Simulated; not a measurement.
# Zr2Ru4, r2SCAN with spin-orbit coupling: a self-consistent calculation at fixed positions

Program: an electronic-structure code (development build), plane waves with its own PAW datasets. The cell is a known structure type with other elements put in, at an estimated volume. It was generated, and needn't be a real material.

## Input

Lengths are in Å, energies in eV and positions fractional. Keys for the starting density, mixing and convergence are left out.

```yaml
crystal:
  lattice:
    - [0.0, 3.635255, 3.635255]
    - [3.635255, 0.0, 3.635255]
    - [3.635255, 3.635255, 0.0]
  atoms:
    - { symbol: Zr, position: [0.0, 0.0, 0.0] }
    - { symbol: Zr, position: [0.25, 0.25, 0.25] }
    - { symbol: Ru, position: [0.625, 0.625, 0.625] }
    - { symbol: Ru, position: [0.125, 0.625, 0.625] }
    - { symbol: Ru, position: [0.625, 0.625, 0.125] }
    - { symbol: Ru, position: [0.625, 0.125, 0.625] }
kpoints:
  mp_grid: { grid: [4, 4, 4], shift: [0.0, 0.0, 0.0] }
magnetization:
  noncollinear: true
  spin_orbit: true
scf:
  occupations: { method: gaussian, width: 0.1226 }
hamiltonian:
  pseudopotentials: { kind: paw_fr }
  xc: r2scan
basis:
  ecutwfc: 500
```

## Result

- Free energy: -31919.0341 eV per cell, -5319.8390 eV per atom (its zero depends on the PAW datasets)
- Energy extrapolated to zero smearing: -31919.0051 eV per cell
- Valence electrons: 88
- k-points at the start of the run: 8
- Spin: spinor wavefunctions, with every site's spin moment under 0.01 μB

Electrons near each atom are the smooth valence density's integral over a sphere (radii in Å: Zr 1.40, Ru 1.40). The spheres may overlap, only waves up to 11 Å⁻¹ are summed, and the values aren't ionic charges.

| Atom | Electrons |
|---|---|
| Zr 1 | 10.03 |
| Zr 2 | 10.03 |
| Ru 3 | 15.50 |
| Ru 4 | 15.50 |
| Ru 5 | 15.50 |
| Ru 6 | 15.50 |

Long-wave Fourier components of the smooth valence density, as the integral over the cell of the density times exp(-iG·r), in electrons:

| h k l | d, Å | Re | Im |
|---|---|---|---|
| 1 1 1 | 4.198 | -9.21 | -9.21 |
| 0 0 1 | 4.198 | -9.21 | 9.21 |
| 0 1 0 | 4.198 | -9.21 | 9.21 |
| 1 0 0 | 4.198 | -9.21 | 9.21 |
| 1 1 2 | 2.571 | 9.50 | 0.00 |
| 1 2 1 | 2.571 | 9.50 | 0.00 |
| 1 -1 0 | 2.571 | 9.50 | 0.00 |
| 2 1 1 | 2.571 | 9.50 | 0.00 |
| 0 1 -1 | 2.571 | 9.50 | 0.00 |
| 1 0 -1 | 2.571 | 9.50 | 0.00 |
| 2 2 1 | 2.192 | 13.1 | -13.1 |
| 0 1 2 | 2.192 | 13.1 | 13.1 |
| 0 2 1 | 2.192 | 13.1 | 13.1 |
| 1 0 2 | 2.192 | 13.1 | 13.1 |

This state isn't known to be the ground state.
